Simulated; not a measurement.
# Cl4Se4Nb2, PBE: a self-consistent calculation at fixed positions

Program: an electronic-structure code (development build), plane waves with its own PAW datasets. The cell matches entry 1522780 of the Crystallography Open Database, at 1.001 times its volume per atom.

## Input

Lengths are in Å, energies in eV and positions fractional. Keys for the starting density, mixing and convergence are left out.

```yaml
crystal:
  lattice:
    - [6.351562, 0.0, 0.0]
    - [-3.17146, 5.719117, 0.0]
    - [-2.64412, 1.78799, 6.523785]
  atoms:
    - { symbol: Cl, position: [0.5747, 0.3522, 0.2157] }
    - { symbol: Cl, position: [0.4253, 0.6478, 0.7843] }
    - { symbol: Se, position: [0.9165, 0.1049, 0.6679] }
    - { symbol: Se, position: [0.0835, 0.8951, 0.3321] }
    - { symbol: Cl, position: [0.1603, 0.5113, 0.2164] }
    - { symbol: Cl, position: [0.8397, 0.4887, 0.7836] }
    - { symbol: Se, position: [0.2673, 0.0465, 0.8542] }
    - { symbol: Se, position: [0.7327, 0.9535, 0.1458] }
    - { symbol: Nb, position: [0.129, 0.2601, 0.9997] }
    - { symbol: Nb, position: [0.871, 0.7399, 0.0003] }
kpoints:
  mp_grid: { grid: [4, 3, 3], shift: [0.5, 0.0, 0.0] }
magnetization:
  spin_polarized: false
scf:
  occupations: { method: fermi_dirac }
  lower_state_search: "off"
hamiltonian:
  pseudopotentials: { kind: paw }
  xc: pbe
basis:
  ecutwfc: 420
```

## Result

- Free energy: -35308.2035 eV per cell, -3530.8203 eV per atom (its zero depends on the PAW datasets)
- Energy extrapolated to zero smearing: -35308.2011 eV per cell
- Valence electrons: 118
- k-points at the start of the run: 18
- Spin: not polarised

Electrons near each atom are the smooth valence density's integral over a sphere (radii in Å: Cl 1.28, Se 1.40, Nb 1.40). The spheres may overlap, only waves up to 11 Å⁻¹ are summed, and the values aren't ionic charges.

| Atom | Electrons |
|---|---|
| Cl 1 | 6.24 |
| Cl 2 | 6.24 |
| Se 3 | 15.11 |
| Se 4 | 15.11 |
| Cl 5 | 6.24 |
| Cl 6 | 6.24 |
| Se 7 | 15.15 |
| Se 8 | 15.15 |
| Nb 9 | 11.34 |
| Nb 10 | 11.34 |

Long-wave Fourier components of the smooth valence density, as the integral over the cell of the density times exp(-iG·r), in electrons:

| h k l | d, Å | Re | Im |
|---|---|---|---|
| 0 0 1 | 6.524 | 30.5 | 0.00 |
| 0 1 0 | 5.516 | 29.4 | 0.00 |
| 1 0 0 | 5.423 | 31.3 | 0.00 |
| 1 -1 -1 | 5.217 | 13.4 | 0.00 |
| 1 -1 0 | 4.990 | 24.3 | 0.00 |
| 0 1 1 | 4.899 | 13.5 | 0.00 |
| 1 0 -1 | 4.700 | -6.13 | 0.00 |
| 1 0 1 | 3.787 | 4.11 | 0.00 |
| 0 1 -1 | 3.751 | -11.3 | 0.00 |
| 1 -1 -2 | 3.529 | -32.3 | 0.00 |
| 1 -1 1 | 3.323 | 5.88 | 0.00 |
| 1 1 0 | 3.269 | 6.11 | 0.00 |
| 1 -2 -1 | 3.263 | 3.87 | 0.00 |
| 0 0 2 | 3.262 | -17.2 | 0.00 |

This state isn't known to be the ground state.
